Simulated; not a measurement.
# Ni2O2Cl2, PBE: a self-consistent calculation at fixed positions

Program: an electronic-structure code (development build), plane waves with its own PAW datasets. The cell is a known structure type with other elements put in, then strained and with its atoms displaced. It was generated, and needn't be a real material.

## Input

Lengths are in Å, energies in eV and positions fractional. Keys for the starting density, mixing and convergence are left out.

```yaml
crystal:
  lattice:
    - [3.644743, -0.068246, -0.014962]
    - [-0.060057, 3.231557, 0.016617]
    - [-0.030522, 0.038521, 7.706606]
  atoms:
    - { symbol: Ni, position: [0.002662, 0.504785, 0.100727] }
    - { symbol: Ni, position: [0.501657, 0.997956, 0.9064] }
    - { symbol: O, position: [0.99947, 0.999549, 0.923033] }
    - { symbol: O, position: [0.493553, 0.507359, 0.080301] }
    - { symbol: Cl, position: [0.992067, 0.995962, 0.30607] }
    - { symbol: Cl, position: [0.512219, 0.507953, 0.69813] }
kpoints:
  mp_grid: { grid: [5, 6, 3], shift: [0.5, 0.5, 0.0] }
magnetization:
  spin_polarized: false
scf:
  occupations: { method: fermi_dirac }
  lower_state_search: "off"
hamiltonian:
  pseudopotentials: { kind: paw }
  xc: pbe
basis:
  ecutwfc: 420
```

## Result

- Free energy: -14971.4310 eV per cell, -2495.2385 eV per atom (its zero depends on the PAW datasets)
- Energy extrapolated to zero smearing: -14971.3331 eV per cell
- Valence electrons: 62
- k-points at the start of the run: 45
- Spin: not polarised

Electrons near each atom are the smooth valence density's integral over a sphere (radii in Å: Ni 1.38, O 0.95, Cl 1.28). The spheres may overlap, only waves up to 11 Å⁻¹ are summed, and the values aren't ionic charges.

| Atom | Electrons |
|---|---|
| Ni 1 | 18.38 |
| Ni 2 | 18.38 |
| O 3 | 5.66 |
| O 4 | 5.67 |
| Cl 5 | 6.20 |
| Cl 6 | 6.18 |

Long-wave Fourier components of the smooth valence density, as its integral over the cell times exp(-iG·r), in electrons:

| h k l | d, Å | Re | Im |
|---|---|---|---|
| 0 0 1 | 7.706 | 33.8 | -0.67 |
| 0 0 2 | 3.853 | 8.41 | -0.38 |
| 1 0 0 | 3.643 | 0.01 | 0.26 |
| 1 0 -1 | 3.303 | 0.01 | 18.6 |
| 1 0 1 | 3.284 | -0.82 | -19.2 |
| 0 1 0 | 3.230 | 0.01 | 1.12 |
| 0 1 1 | 2.989 | 0.46 | 13.5 |
| 0 1 -1 | 2.968 | 0.15 | -12.4 |
| 1 0 -2 | 2.657 | -0.40 | 13.2 |
| 1 0 2 | 2.637 | -1.27 | -14.0 |
| 0 0 3 | 2.569 | -1.18 | 0.23 |
| 0 1 2 | 2.487 | 1.63 | 32.5 |
| 0 1 -2 | 2.463 | 0.86 | -32.0 |
| 1 -1 0 | 2.463 | -11.8 | 0.45 |

This state isn't known to be the ground state.
